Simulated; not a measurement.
# FeSbS, HSE06: a self-consistent calculation at fixed positions

Program: an electronic-structure code (development build), plane waves with its own PAW datasets. The cell is a known structure type with other elements put in, at an estimated volume. It was generated, and needn't be a real material.

## Input

Lengths are in Å, energies in eV and positions fractional. Keys for the starting density, mixing and convergence are left out.

```yaml
crystal:
  lattice:
    - [0.0, 2.97118611, 2.97118611]
    - [2.97118611, 0.0, 2.97118611]
    - [2.97118611, 2.97118611, 0.0]
  atoms:
    - { symbol: Fe, position: [0.5, 0.5, 0.5], spin: 4.0 }
    - { symbol: Sb, position: [0.0, 0.0, 0.0], spin: 0.0 }
    - { symbol: S, position: [0.25, 0.25, 0.25], spin: 0.0 }
kpoints:
  mp_grid: { grid: [5, 5, 5], shift: [0, 0, 0] }
magnetization:
  spin_polarized: true
scf:
  occupations: { method: methfessel_paxton, width: 0.1998 }
hamiltonian:
  pseudopotentials: { kind: paw }
  xc: hse06
basis:
  ecutwfc: 420
```

## Result

- Free energy: -11867.7017 eV per cell, -3955.9006 eV per atom (its zero depends on the PAW datasets)
- Energy extrapolated to zero smearing: -11867.7007 eV per cell
- Valence electrons: 37
- k-points at the start of the run: 10
- Spin: collinear
- Total spin moment of the cell: about 2.8 μB

Electrons near each atom are the smooth valence density's integral over a sphere (radii in Å: Fe 1.40, Sb 1.40, S 1.32). The spheres may overlap, only waves up to 11 Å⁻¹ are summed, and the values aren't ionic charges. The spin moments are the program's own, from other spheres that don't overlap.

| Atom | Electrons | Spin moment, μB |
|---|---|---|
| Fe 1 | 15.39 | 3.00 |
| Sb 2 | 13.24 | -0.03 |
| S 3 | 5.63 | -0.07 |

Long-wave Fourier components of the smooth valence density, as the integral over the cell of the density times exp(-iG·r), in electrons:

| h k l | d, Å | Re | Im |
|---|---|---|---|
| 0 0 1 | 3.431 | -2.42 | -3.15 |
| 0 1 0 | 3.431 | -2.42 | -3.15 |
| 1 0 0 | 3.431 | -2.42 | -3.15 |
| 1 1 1 | 3.431 | -2.42 | 3.15 |
| 0 1 1 | 2.971 | 17.6 | 0.00 |
| 1 0 1 | 2.971 | 17.6 | 0.00 |
| 1 1 0 | 2.971 | 17.6 | 0.00 |
| 0 1 -1 | 2.101 | 16.1 | 0.00 |
| 1 0 -1 | 2.101 | 16.1 | 0.00 |
| 1 1 2 | 2.101 | 16.1 | 0.00 |
| 1 2 1 | 2.101 | 16.1 | 0.00 |
| 1 -1 0 | 2.101 | 16.1 | 0.00 |
| 2 1 1 | 2.101 | 16.1 | 0.00 |
| 0 1 2 | 1.792 | -2.45 | 0.37 |

This state isn't known to be the ground state. A hybrid can settle in a wrong state on a partly filled d or f shell, so these values are doubtful.
